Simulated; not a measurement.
# Tl6Lu2PrPb3, a composed functional: a self-consistent calculation at fixed positions

Program: an electronic-structure code (development build), plane waves with its own PAW datasets. The cell is a stack of two films. It was generated, and needn't be a real material.

## Input

Lengths are in Å, energies in eV and positions fractional. Keys for the starting density, mixing and convergence are left out.

```yaml
crystal:
  lattice:
    - [4.628171, 0.022339, 0.02771]
    - [0.022339, 4.553803, 0.075183]
    - [0.084318, 0.228772, 14.206898]
  atoms:
    - { symbol: Tl, position: [0.843118, 0.134488, 0.234113] }
    - { symbol: Tl, position: [0.857702, 0.11291, 0.536287] }
    - { symbol: Tl, position: [0.351509, 0.593535, 0.234046] }
    - { symbol: Tl, position: [0.332324, 0.605376, 0.532631] }
    - { symbol: Tl, position: [0.32139, 0.074534, 0.07712] }
    - { symbol: Tl, position: [0.31701, 0.088315, 0.383726] }
    - { symbol: Lu, position: [0.816414, 0.594585, 0.071451] }
    - { symbol: Lu, position: [0.833169, 0.613332, 0.392636] }
    - { symbol: Pr, position: [0.579285, 0.306029, 0.736302] }
    - { symbol: Pb, position: [0.068727, 0.317742, 0.901133] }
    - { symbol: Pb, position: [0.57501, 0.820306, 0.911047] }
    - { symbol: Pb, position: [0.064591, 0.80123, 0.72886] }
kpoints:
  mp_grid: { grid: [4, 4, 2], shift: [0.0, 0.0, 0.5] }
magnetization:
  spin_polarized: false
scf:
  occupations: { method: fermi_dirac, width: 0.0456 }
  lower_state_search: standard
hamiltonian:
  pseudopotentials: { kind: paw }
  xc: { exchange: r2scan, correlation: pbesol }
basis:
  ecutwfc: 500
```

## Result

- Free energy: -141113.5413 eV per cell, -11759.4618 eV per atom (its zero depends on the PAW datasets)
- Energy extrapolated to zero smearing: -141113.4993 eV per cell
- Valence electrons: 183
- k-points at the start of the run: 16
- Spin: not polarised

Electrons near each atom are the smooth valence density's integral over a sphere (radii in Å: Tl 1.40, Lu 1.40, Pr 1.40, Pb 1.40). The spheres may overlap, only waves up to 11 Å⁻¹ are summed, and the values aren't ionic charges.

| Atom | Electrons |
|---|---|
| Tl 1 | 11.45 |
| Tl 2 | 11.44 |
| Tl 3 | 11.45 |
| Tl 4 | 11.44 |
| Tl 5 | 11.47 |
| Tl 6 | 11.48 |
| Lu 7 | 22.94 |
| Lu 8 | 22.91 |
| Pr 9 | 10.46 |
| Pb 10 | 12.19 |
| Pb 11 | 12.25 |
| Pb 12 | 12.17 |

Long-wave Fourier components of the smooth valence density, as its integral over the cell times exp(-iG·r), in electrons:

| h k l | d, Å | Re | Im |
|---|---|---|---|
| 0 0 1 | 14.200 | 2.27 | -18.9 |
| 0 0 2 | 7.100 | 12.1 | 9.86 |
| 0 0 3 | 4.734 | 1.39 | -24.0 |
| 1 0 0 | 4.628 | 13.6 | 19.3 |
| 0 1 0 | 4.552 | -17.4 | 15.1 |
| 1 0 1 | 4.415 | 6.43 | 1.24 |
| 1 0 -1 | 4.385 | -13.1 | 5.61 |
| 0 1 1 | 4.376 | 3.73 | 9.15 |
| 0 1 -1 | 4.294 | -6.59 | -10.0 |
| 1 0 2 | 3.898 | 1.55 | 10.7 |
| 0 1 2 | 3.890 | -8.51 | 6.61 |
| 1 0 -2 | 3.856 | 4.63 | 7.42 |
| 0 1 -2 | 3.777 | -5.29 | 8.57 |
| 0 0 4 | 3.550 | -4.68 | -3.05 |

This state isn't known to be the ground state.
